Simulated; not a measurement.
# Sn3Mn3OSc2Ni4, r2SCAN: a self-consistent calculation at fixed positions

Program: an electronic-structure code (development build), plane waves with its own PAW datasets. The cell is a stack of two films. It was generated, and needn't be a real material.

## Input

Lengths are in Å, energies in eV and positions fractional. Keys for the starting density, mixing and convergence are left out.

```yaml
crystal:
  lattice:
    - [4.229177, -0.014318, 0.031306]
    - [0.014318, -4.285226, -0.010492]
    - [0.08205, 0.027498, 11.128056]
  atoms:
    - { symbol: Sn, position: [0.936264, 0.584218, 0.088652] }
    - { symbol: Mn, position: [0.96659, 0.111131, 0.245473] }
    - { symbol: Mn, position: [0.456736, 0.08882, 0.084912] }
    - { symbol: Mn, position: [0.436874, 0.592836, 0.252892] }
    - { symbol: O, position: [0.439886, 0.080999, 0.262207] }
    - { symbol: Sn, position: [0.430279, 0.359185, 0.45899] }
    - { symbol: Sn, position: [0.932809, 0.844827, 0.762792] }
    - { symbol: Sc, position: [0.917911, 0.825775, 0.452813] }
    - { symbol: Sc, position: [0.441061, 0.378519, 0.772716] }
    - { symbol: Ni, position: [0.899281, 0.348448, 0.608458] }
    - { symbol: Ni, position: [0.430875, 0.862262, 0.920758] }
    - { symbol: Ni, position: [0.398602, 0.864146, 0.604757] }
    - { symbol: Ni, position: [0.916829, 0.366605, 0.915244] }
kpoints:
  mp_grid: { grid: [4, 4, 2], shift: [0.5, 0.0, 0.0] }
magnetization:
  spin_polarized: false
scf:
  occupations: { method: gaussian, width: 0.1598 }
  lower_state_search: "off"
hamiltonian:
  pseudopotentials: { kind: paw }
  xc: r2scan
basis:
  ecutwfc: 500
```

## Result

- Free energy: -58054.1982 eV per cell, -4465.7076 eV per atom (its zero depends on the PAW datasets)
- Energy extrapolated to zero smearing: -58054.1072 eV per cell
- Valence electrons: 187
- k-points at the start of the run: 16
- Spin: not polarised

Electrons near each atom are the smooth valence density's integral over a sphere (radii in Å: Sn 1.40, Mn 1.40, O 0.95, Sc 1.40, Ni 1.38). The spheres may overlap, only waves up to 11 Å⁻¹ are summed, and the values aren't ionic charges.

| Atom | Electrons |
|---|---|
| Sn 1 | 12.54 |
| Mn 2 | 14.53 |
| Mn 3 | 14.74 |
| Mn 4 | 14.53 |
| O 5 | 5.68 |
| Sn 6 | 12.50 |
| Sn 7 | 12.43 |
| Sc 8 | 9.62 |
| Sc 9 | 9.68 |
| Ni 10 | 17.68 |
| Ni 11 | 17.81 |
| Ni 12 | 17.68 |
| Ni 13 | 17.91 |

Long-wave Fourier components of the smooth valence density, as its integral over the cell times exp(-iG·r), in electrons:

| h k l | d, Å | Re | Im |
|---|---|---|---|
| 0 0 1 | 11.127 | 6.24 | 7.02 |
| 0 0 2 | 5.564 | 1.62 | -10.2 |
| 0 1 0 | 4.285 | 2.96 | -3.39 |
| 1 0 0 | 4.229 | -7.27 | -1.23 |
| 0 1 -1 | 4.005 | 8.76 | 3.72 |
| 0 1 1 | 3.992 | -3.16 | -2.90 |
| 1 0 1 | 3.973 | -5.58 | 9.89 |
| 1 0 -1 | 3.934 | 5.95 | -5.20 |
| 0 0 3 | 3.709 | -4.05 | 35.0 |
| 0 1 -2 | 3.403 | -1.47 | 4.53 |
| 1 0 2 | 3.391 | -3.46 | 0.80 |
| 0 1 2 | 3.387 | -5.49 | -5.06 |
| 1 0 -2 | 3.343 | -3.47 | 2.88 |
| 1 1 0 | 3.020 | -4.47 | -28.2 |

This state isn't known to be the ground state.
